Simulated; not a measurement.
# Br6H4, PBE: a self-consistent calculation at fixed positions

Program: an electronic-structure code (development build), plane waves with its own PAW datasets. The cell is a known structure type with other elements put in, then strained and with its atoms displaced. It was generated, and needn't be a real material.

## Input

Lengths are in Å, energies in eV and positions fractional. Keys for the starting density, mixing and convergence are left out.

```yaml
crystal:
  lattice:
    - [3.23934, 5.586979, -0.011567]
    - [-3.06785, 5.487968, -0.084981]
    - [0.080938, -0.061454, 6.935462]
  atoms:
    - { symbol: Br, position: [0.361584, 0.700233, 0.995168] }
    - { symbol: Br, position: [0.315541, 0.051704, 0.487733] }
    - { symbol: Br, position: [0.970188, 0.345382, 0.991684] }
    - { symbol: Br, position: [0.642464, 0.316767, 0.49506] }
    - { symbol: Br, position: [0.667205, 0.976033, 0.987758] }
    - { symbol: Br, position: [0.048428, 0.635179, 0.485855] }
    - { symbol: H, position: [0.681826, 0.663689, 0.088056] }
    - { symbol: H, position: [0.319326, 0.344833, 0.613401] }
    - { symbol: H, position: [0.665096, 0.677767, 0.238481] }
    - { symbol: H, position: [0.341454, 0.317084, 0.744263] }
kpoints:
  mp_grid: { grid: [3, 4, 3], shift: [0.0, 0.0, 0.0] }
magnetization:
  spin_polarized: false
scf:
  occupations: { method: gaussian, width: 0.1383 }
  lower_state_search: "off"
hamiltonian:
  pseudopotentials: { kind: paw }
  xc: pbe
basis:
  ecutwfc: 420
```

## Result

- Free energy: -16756.0442 eV per cell, -1675.6044 eV per atom (its zero depends on the PAW datasets)
- Energy extrapolated to zero smearing: -16755.9842 eV per cell
- Valence electrons: 46
- k-points at the start of the run: 19
- Spin: not polarised

Electrons near each atom are the smooth valence density's integral over a sphere (radii in Å: Br 1.40, H 0.66). The spheres may overlap, only waves up to 11 Å⁻¹ are summed, and the values aren't ionic charges.

| Atom | Electrons |
|---|---|
| Br 1 | 5.81 |
| Br 2 | 5.80 |
| Br 3 | 5.82 |
| Br 4 | 5.79 |
| Br 5 | 5.81 |
| Br 6 | 5.81 |
| H 7 | 0.57 |
| H 8 | 0.64 |
| H 9 | 0.48 |
| H 10 | 0.56 |

Long-wave Fourier components of the smooth valence density, as its integral over the cell times exp(-iG·r), in electrons:

| h k l | d, Å | Re | Im |
|---|---|---|---|
| 0 0 1 | 6.933 | 0.13 | -0.09 |
| 1 0 0 | 5.553 | -2.75 | -0.74 |
| 1 1 0 | 5.535 | -2.83 | -0.39 |
| 0 1 0 | 5.405 | -1.57 | -1.11 |
| 1 1 -1 | 4.364 | 1.69 | -5.34 |
| 1 0 1 | 4.360 | 0.94 | 4.12 |
| 0 1 -1 | 4.324 | -0.97 | 4.39 |
| 1 0 -1 | 4.310 | -1.76 | 4.60 |
| 1 1 1 | 4.288 | -1.76 | -5.21 |
| 0 1 1 | 4.204 | 3.00 | 4.45 |
| 0 0 2 | 3.467 | 19.9 | 0.98 |
| 2 1 0 | 3.229 | -6.49 | 0.34 |
| 1 -1 0 | 3.152 | -6.82 | 0.26 |
| 1 2 0 | 3.142 | -5.67 | 0.41 |

This state isn't known to be the ground state.
